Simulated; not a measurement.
# As4Os2, PBE: a self-consistent calculation at fixed positions

Program: an electronic-structure code (development build), plane waves with its own PAW datasets. The cell is a crystal's, with a point defect. It was generated, and needn't be a real material.

## Input

Lengths are in Å, energies in eV and positions fractional. Keys for the starting density, mixing and convergence are left out.

```yaml
crystal:
  lattice:
    - [5.406404, 0.019085, -0.003199]
    - [0.021831, 6.176301, 0.006559]
    - [-0.001781, 0.003192, 3.010034]
  atoms:
    - { symbol: As, position: [0.98308, 0.011278, 0.977814] }
    - { symbol: Os, position: [0.458832, 0.476475, 0.44368] }
    - { symbol: As, position: [0.161867, 0.354449, 0.961698] }
    - { symbol: As, position: [0.868833, 0.626189, 0.048068] }
    - { symbol: As, position: [0.666235, 0.127941, 0.465923] }
    - { symbol: Os, position: [0.329294, 0.88139, 0.531091] }
kpoints:
  mp_grid: { grid: [4, 3, 6], shift: [0.5, 0.0, 0.5] }
magnetization:
  spin_polarized: false
scf:
  occupations: { method: fermi_dirac, width: 0.0529 }
  lower_state_search: "off"
hamiltonian:
  pseudopotentials: { kind: paw }
  xc: pbe
basis:
  ecutwfc: 420
```

## Result

- Free energy: -42189.1574 eV per cell, -7031.5262 eV per atom (its zero depends on the PAW datasets)
- Energy extrapolated to zero smearing: -42189.1376 eV per cell
- Valence electrons: 92
- k-points at the start of the run: 36
- Spin: not polarised

Electrons near each atom are the smooth valence density's integral over a sphere (radii in Å: As 1.40, Os 1.40). The spheres may overlap, only waves up to 11 Å⁻¹ are summed, and the values aren't ionic charges.

| Atom | Electrons |
|---|---|
| As 1 | 14.72 |
| Os 2 | 15.11 |
| As 3 | 14.76 |
| As 4 | 14.15 |
| As 5 | 14.55 |
| Os 6 | 14.87 |

Long-wave Fourier components of the smooth valence density, as the integral over the cell of the density times exp(-iG·r), in electrons:

| h k l | d, Å | Re | Im |
|---|---|---|---|
| 0 1 0 | 6.176 | 1.56 | -4.30 |
| 1 0 0 | 5.406 | 2.79 | -4.00 |
| 1 1 0 | 4.082 | 4.99 | 5.98 |
| 1 -1 0 | 4.054 | 5.36 | 1.68 |
| 0 2 0 | 3.088 | 16.7 | 0.10 |
| 0 0 1 | 3.010 | 1.95 | -2.76 |
| 0 1 1 | 2.708 | -6.31 | 5.31 |
| 0 1 -1 | 2.704 | -8.15 | -3.58 |
| 2 0 0 | 2.703 | 2.21 | 5.66 |
| 1 2 0 | 2.690 | 30.5 | -4.39 |
| 1 -2 0 | 2.673 | -29.8 | 4.33 |
| 1 0 -1 | 2.631 | 28.9 | -2.76 |
| 1 0 1 | 2.629 | 40.8 | 4.14 |
| 2 1 0 | 2.483 | -22.0 | -2.33 |

This state isn't known to be the ground state.
